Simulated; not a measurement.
# Pd3LuB, PBE with spin-orbit coupling: a self-consistent calculation at fixed positions

Program: an electronic-structure code (development build), plane waves with its own PAW datasets. The cell is strained, with displaced atoms. It was generated, and needn't be a real material.

## Input

Lengths are in Å, energies in eV and positions fractional. Keys for the starting density, mixing and convergence are left out.

```yaml
crystal:
  lattice:
    - [4.132612, -0.022709, -0.000493]
    - [-0.022709, 4.137659, 0.010657]
    - [-0.000493, 0.010657, 4.127709]
  atoms:
    - { symbol: Pd, position: [0.032386, 0.504066, 0.501347] }
    - { symbol: Pd, position: [0.480555, 0.013672, 0.524797] }
    - { symbol: Pd, position: [0.478642, 0.51617, 0.042849] }
    - { symbol: Lu, position: [0.981261, 0.013199, 0.051982] }
    - { symbol: B, position: [0.554584, 0.428121, 0.449533] }
kpoints:
  mp_grid: { grid: [4, 4, 4], shift: [0.0, 0.0, 0.5] }
magnetization:
  noncollinear: true
  spin_orbit: true
scf:
  occupations: { method: fermi_dirac }
hamiltonian:
  pseudopotentials: { kind: paw_fr }
  xc: pbe
basis:
  ecutwfc: 420
```

## Result

- Free energy: -35831.1230 eV per cell, -7166.2246 eV per atom (its zero depends on the PAW datasets)
- Energy extrapolated to zero smearing: -35831.0818 eV per cell
- Valence electrons: 82
- k-points at the start of the run: 32
- Spin: spinor wavefunctions, with every site's spin moment under 0.01 μB

Electrons near each atom are the smooth valence density's integral over a sphere (radii in Å: Pd 1.40, Lu 1.40, B 1.15). The spheres may overlap, only waves up to 11 Å⁻¹ are summed, and the values aren't ionic charges.

| Atom | Electrons |
|---|---|
| Pd 1 | 17.73 |
| Pd 2 | 17.84 |
| Pd 3 | 17.86 |
| Lu 4 | 22.97 |
| B 5 | 4.24 |

Long-wave Fourier components of the smooth valence density, as its integral over the cell times exp(-iG·r), in electrons:

| h k l | d, Å | Re | Im |
|---|---|---|---|
| 0 1 0 | 4.137 | 4.03 | -1.99 |
| 1 0 0 | 4.132 | 3.83 | -3.45 |
| 0 0 1 | 4.128 | 2.56 | -8.55 |
| 1 -1 0 | 2.940 | 6.16 | 4.66 |
| 0 1 1 | 2.930 | 6.13 | 0.80 |
| 1 0 -1 | 2.921 | 5.56 | 7.23 |
| 1 0 1 | 2.920 | 6.77 | 0.02 |
| 0 1 -1 | 2.915 | 6.46 | 1.37 |
| 1 1 0 | 2.908 | 7.05 | 3.30 |
| 1 -1 -1 | 2.399 | 38.5 | 14.6 |
| 1 -1 1 | 2.390 | 41.6 | -2.97 |
| 1 1 1 | 2.381 | 40.5 | -10.2 |
| 1 1 -1 | 2.373 | 39.8 | 7.86 |
| 0 2 0 | 2.069 | 36.1 | -4.95 |

This state isn't known to be the ground state.
